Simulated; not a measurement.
# N6Mg6B2, r2SCAN: a self-consistent calculation at fixed positions

Program: an electronic-structure code (development build), plane waves with its own PAW datasets. The cell matches entry 1511235 of the Crystallography Open Database, at 0.984 times its volume per atom.

## Input

Lengths are in Å, energies in eV and positions fractional. Keys for the starting density, mixing and convergence are left out.

```yaml
crystal:
  lattice:
    - [1.762731, 3.053127, 0.0]
    - [-1.762721, 3.053127, 0.0]
    - [0.0, 0.0, 15.948978]
  atoms:
    - { symbol: "N", position: [0.3333, 0.3334, 0.25] }
    - { symbol: "N", position: [0.6666, 0.6667, 0.75] }
    - { symbol: "N", position: [0.0, 0.0, 0.0834] }
    - { symbol: "N", position: [0.0, 0.0, 0.5834] }
    - { symbol: "N", position: [0.0, 0.0, 0.4166] }
    - { symbol: "N", position: [0.0, 0.0, 0.9166] }
    - { symbol: Mg, position: [0.3333, 0.3334, 0.1231] }
    - { symbol: Mg, position: [0.6666, 0.6667, 0.6231] }
    - { symbol: Mg, position: [0.3333, 0.3334, 0.3769] }
    - { symbol: Mg, position: [0.6667, 0.6667, 0.8769] }
    - { symbol: Mg, position: [0.0, 0.0, 0.25] }
    - { symbol: Mg, position: [0.0, 0.0, 0.75] }
    - { symbol: B, position: [0.0, 0.0, 0.0] }
    - { symbol: B, position: [0.0, 0.0, 0.5] }
kpoints:
  mp_grid: { grid: [6, 6, 2], shift: [0.0, 0.0, 0.0] }
magnetization:
  spin_polarized: false
scf:
  occupations: { method: fermi_dirac }
  lower_state_search: "off"
hamiltonian:
  pseudopotentials: { kind: paw }
  xc: r2scan
basis:
  ecutwfc: 500
```

## Result

- Free energy: -14194.9114 eV per cell, -1013.9222 eV per atom (its zero depends on the PAW datasets)
- Energy extrapolated to zero smearing: -14194.9114 eV per cell
- Valence electrons: 96
- k-points at the start of the run: 40
- Spin: not polarised

Electrons near each atom are the smooth valence density's integral over a sphere (radii in Å: N 1.02, Mg 1.40, B 1.15). The spheres may overlap, only waves up to 11 Å⁻¹ are summed, and the values aren't ionic charges.

| Atom | Electrons |
|---|---|
| N 1 | 5.01 |
| N 2 | 5.01 |
| N 3 | 5.22 |
| N 4 | 5.22 |
| N 5 | 5.22 |
| N 6 | 5.22 |
| Mg 7 | 9.49 |
| Mg 8 | 9.48 |
| Mg 9 | 9.48 |
| Mg 10 | 9.49 |
| Mg 11 | 9.58 |
| Mg 12 | 9.58 |
| B 13 | 4.48 |
| B 14 | 4.48 |

Long-wave Fourier components of the smooth valence density, as its integral over the cell times exp(-iG·r), in electrons:

| h k l | d, Å | Re | Im |
|---|---|---|---|
| 0 0 2 | 7.974 | -12.8 | 0.00 |
| 0 0 4 | 3.987 | -11.9 | 0.00 |
| 1 0 0 | 3.053 | 13.3 | 0.00 |
| 0 1 0 | 3.053 | 13.3 | 0.01 |
| 1 1 0 | 3.053 | 13.3 | 0.00 |
| 1 0 1 | 2.999 | -23.5 | 0.00 |
| 1 0 -1 | 2.999 | 23.6 | 0.01 |
| 0 1 1 | 2.999 | -23.5 | 0.01 |
| 0 1 -1 | 2.999 | 23.5 | -0.01 |
| 1 1 1 | 2.999 | 23.5 | 0.00 |
| 1 1 -1 | 2.999 | -23.6 | 0.00 |
| 1 0 2 | 2.851 | -1.56 | 0.00 |
| 1 0 -2 | 2.851 | -1.55 | 0.00 |
| 0 1 2 | 2.851 | -1.55 | 0.00 |

This state isn't known to be the ground state.
